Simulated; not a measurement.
# Ni2Si2Ca, PBE: a self-consistent calculation at fixed positions

Program: an electronic-structure code (development build), plane waves with its own PAW datasets. The cell is strained, with displaced atoms. It was generated, and needn't be a real material.

## Input

Lengths are in Å, energies in eV and positions fractional. Keys for the starting density, mixing and convergence are left out.

```yaml
crystal:
  lattice:
    - [0.093164, 3.950501, 0.008271]
    - [3.80045, 0.093164, 0.041918]
    - [1.895962, 2.0118, -4.71686]
  atoms:
    - { symbol: Ni, position: [0.238208, 0.761084, 0.476329] }
    - { symbol: Ni, position: [0.802663, 0.271628, 0.503567] }
    - { symbol: Si, position: [0.340584, 0.324631, 0.278304] }
    - { symbol: Si, position: [0.593822, 0.603337, 0.754248] }
    - { symbol: Ca, position: [0.976204, 0.046982, 0.998734] }
kpoints:
  mp_grid: { grid: [5, 5, 4], shift: [0.5, 0.5, 0.5] }
magnetization:
  spin_polarized: false
scf:
  occupations: { method: fermi_dirac }
  lower_state_search: "off"
hamiltonian:
  pseudopotentials: { kind: paw }
  xc: pbe
basis:
  ecutwfc: 420
```

## Result

- Free energy: -14769.6763 eV per cell, -2953.9353 eV per atom (its zero depends on the PAW datasets)
- Energy extrapolated to zero smearing: -14769.6356 eV per cell
- Valence electrons: 54
- k-points at the start of the run: 50
- Spin: not polarised

Electrons near each atom are the smooth valence density's integral over a sphere (radii in Å: Ni 1.38, Si 1.40, Ca 1.40). The spheres may overlap, only waves up to 11 Å⁻¹ are summed, and the values aren't ionic charges.

| Atom | Electrons |
|---|---|
| Ni 1 | 18.29 |
| Ni 2 | 18.33 |
| Si 3 | 4.44 |
| Si 4 | 3.82 |
| Ca 5 | 8.68 |

Long-wave Fourier components of the smooth valence density, as its integral over the cell times exp(-iG·r), in electrons:

| h k l | d, Å | Re | Im |
|---|---|---|---|
| 0 0 1 | 4.741 | -24.5 | -1.93 |
| 1 0 0 | 3.648 | 10.1 | -0.29 |
| 1 0 1 | 3.639 | -4.21 | 1.37 |
| 0 1 0 | 3.551 | 3.19 | -2.28 |
| 0 1 1 | 3.498 | 7.34 | -2.24 |
| 1 1 1 | 2.804 | -17.7 | 4.14 |
| 1 -1 0 | 2.673 | -19.2 | 2.78 |
| 1 0 -1 | 2.471 | 2.58 | 1.48 |
| 1 0 2 | 2.463 | 14.4 | 0.78 |
| 0 1 -1 | 2.455 | 3.92 | -0.86 |
| 1 1 0 | 2.433 | 27.3 | -6.18 |
| 0 1 2 | 2.404 | 0.14 | -1.32 |
| 1 1 2 | 2.394 | 26.3 | -2.97 |
| 0 0 2 | 2.370 | 26.8 | 3.22 |

This state isn't known to be the ground state.
